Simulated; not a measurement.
# RbZn4As3, a composed functional: a self-consistent calculation at fixed positions

Program: an electronic-structure code (development build), plane waves with its own PAW datasets. The cell is a slab in vacuum. It was generated, and needn't be a real material.

## Input

Lengths are in Å, energies in eV and positions fractional. Keys for the starting density, mixing and convergence are left out.

```yaml
crystal:
  lattice:
    - [10.365788, 0.0, 0.0]
    - [-0.226237, 4.13807, 0.0]
    - [0.0, 0.0, 19.31654572]
  atoms:
    - { symbol: Rb, position: [0.482862, 0.964432, 0.55287428] }
    - { symbol: Zn, position: [0.151557, 0.087199, 0.4522501] }
    - { symbol: Zn, position: [0.160844, 0.565587, 0.55432392] }
    - { symbol: Zn, position: [0.815075, 0.031112, 0.44003727] }
    - { symbol: Zn, position: [0.831543, 0.511269, 0.55996273] }
    - { symbol: As, position: [0.31146, 0.446535, 0.45538354] }
    - { symbol: As, position: [0.721294, 0.527171, 0.44232228] }
    - { symbol: As, position: [0.009091, 0.981626, 0.53418956] }
kpoints:
  mp_grid: { grid: [2, 4, 1], shift: [0.0, 0.0, 0.0] }
magnetization:
  spin_polarized: false
scf:
  occupations: { method: fermi_dirac }
  lower_state_search: "off"
hamiltonian:
  pseudopotentials: { kind: paw }
  xc: { exchange: { b88: 0.24, pbe: 0.76 }, correlation: vwn5 }
efield:
  axis: 3
  dipole_correction: true
basis:
  ecutwfc: 420
```

## Result

- Free energy: -31419.6788 eV per cell, -3927.4598 eV per atom (its zero depends on the PAW datasets)
- Energy extrapolated to zero smearing: -31419.6173 eV per cell
- Valence electrons: 102
- k-points at the start of the run: 6
- Spin: not polarised

Electrons near each atom are the smooth valence density's integral over a sphere (radii in Å: Rb 1.40, Zn 1.40, As 1.40). The spheres may overlap, only waves up to 11 Å⁻¹ are summed, and the values aren't ionic charges.

| Atom | Electrons |
|---|---|
| Rb 1 | 7.47 |
| Zn 2 | 11.57 |
| Zn 3 | 11.18 |
| Zn 4 | 11.39 |
| Zn 5 | 11.03 |
| As 6 | 14.12 |
| As 7 | 14.18 |
| As 8 | 14.24 |

Long-wave Fourier components of the smooth valence density, as its integral over the cell times exp(-iG·r), in electrons:

| h k l | d, Å | Re | Im |
|---|---|---|---|
| 0 0 1 | 19.317 | -95.5 | -2.98 |
| 1 0 0 | 10.350 | 21.3 | 0.59 |
| 0 0 2 | 9.658 | 77.5 | 5.49 |
| 1 0 1 | 9.123 | -17.9 | 3.71 |
| 1 0 -1 | 9.123 | -22.7 | -3.29 |
| 1 0 2 | 7.061 | 13.2 | -8.94 |
| 1 0 -2 | 7.061 | 21.6 | 4.26 |
| 0 0 3 | 6.439 | -52.1 | -7.14 |
| 1 0 3 | 5.467 | -8.24 | 14.1 |
| 1 0 -3 | 5.467 | -17.8 | -3.91 |
| 2 0 0 | 5.175 | -22.6 | 1.70 |
| 2 0 1 | 4.999 | 21.2 | 10.3 |
| 2 0 -1 | 4.999 | 20.2 | -13.1 |
| 0 0 4 | 4.829 | 24.1 | 7.70 |

This state isn't known to be the ground state.
